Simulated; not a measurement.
# SrAs3PRh6, PBE: a self-consistent calculation at fixed positions

Program: an electronic-structure code (development build), plane waves with its own PAW datasets. The cell is a crystal's, with a point defect. It was generated, and needn't be a real material.

## Input

Lengths are in Å, energies in eV and positions fractional. Keys for the starting density, mixing and convergence are left out.

```yaml
crystal:
  lattice:
    - [7.019577, 0.012529, -0.018176]
    - [-3.498938, 6.034633, 0.043208]
    - [-0.009632, 0.020878, 3.718971]
  atoms:
    - { symbol: Sr, position: [0.04644, 0.032186, 0.003708] }
    - { symbol: As, position: [0.766904, 0.157723, 0.503928] }
    - { symbol: P, position: [0.375581, 0.191586, 0.535268] }
    - { symbol: As, position: [0.812664, 0.591465, 0.485481] }
    - { symbol: Rh, position: [0.539683, 0.422219, 0.968655] }
    - { symbol: Rh, position: [0.915103, 0.460566, 0.033238] }
    - { symbol: Rh, position: [0.515455, 0.037465, 0.006514] }
    - { symbol: As, position: [0.302916, 0.670877, 0.003144] }
    - { symbol: Rh, position: [0.22111, 0.82457, 0.48317] }
    - { symbol: Rh, position: [0.579781, 0.795405, 0.489964] }
    - { symbol: Rh, position: [0.182967, 0.408006, 0.476681] }
kpoints:
  mp_grid: { grid: [3, 3, 5], shift: [0.0, 0.0, 0.5] }
magnetization:
  spin_polarized: false
scf:
  occupations: { method: fermi_dirac }
  lower_state_search: "off"
hamiltonian:
  pseudopotentials: { kind: paw }
  xc: pbe
basis:
  ecutwfc: 420
```

## Result

- Free energy: -57288.3506 eV per cell, -5208.0319 eV per atom (its zero depends on the PAW datasets)
- Energy extrapolated to zero smearing: -57288.2667 eV per cell
- Valence electrons: 162
- k-points at the start of the run: 23
- Spin: not polarised

Electrons near each atom are the smooth valence density's integral over a sphere (radii in Å: Sr 1.40, As 1.40, P 1.39, Rh 1.40). The spheres may overlap, only waves up to 11 Å⁻¹ are summed, and the values aren't ionic charges.

| Atom | Electrons |
|---|---|
| Sr 1 | 8.36 |
| As 2 | 14.82 |
| P 3 | 5.42 |
| As 4 | 14.72 |
| Rh 5 | 16.71 |
| Rh 6 | 16.88 |
| Rh 7 | 16.98 |
| As 8 | 15.22 |
| Rh 9 | 16.98 |
| Rh 10 | 16.73 |
| Rh 11 | 16.61 |

Long-wave Fourier components of the smooth valence density, as its integral over the cell times exp(-iG·r), in electrons:

| h k l | d, Å | Re | Im |
|---|---|---|---|
| 1 0 0 | 6.079 | -13.8 | -0.54 |
| 1 -1 0 | 6.060 | -32.0 | 4.93 |
| 0 1 0 | 6.041 | -15.8 | 7.96 |
| 0 0 1 | 3.719 | -8.29 | -5.16 |
| 2 -1 0 | 3.510 | 7.89 | -3.00 |
| 1 1 0 | 3.498 | -1.14 | -8.19 |
| 1 -2 0 | 3.488 | -9.64 | 12.7 |
| 1 -1 -1 | 3.184 | -7.34 | -19.4 |
| 0 1 1 | 3.183 | -3.71 | -10.6 |
| 1 0 1 | 3.174 | -12.4 | -9.32 |
| 1 0 -1 | 3.171 | -10.6 | 0.03 |
| 1 -1 1 | 3.155 | -3.64 | -9.91 |
| 0 1 -1 | 3.151 | -8.65 | -13.6 |
| 2 0 0 | 3.039 | -7.23 | -4.19 |

This state isn't known to be the ground state.
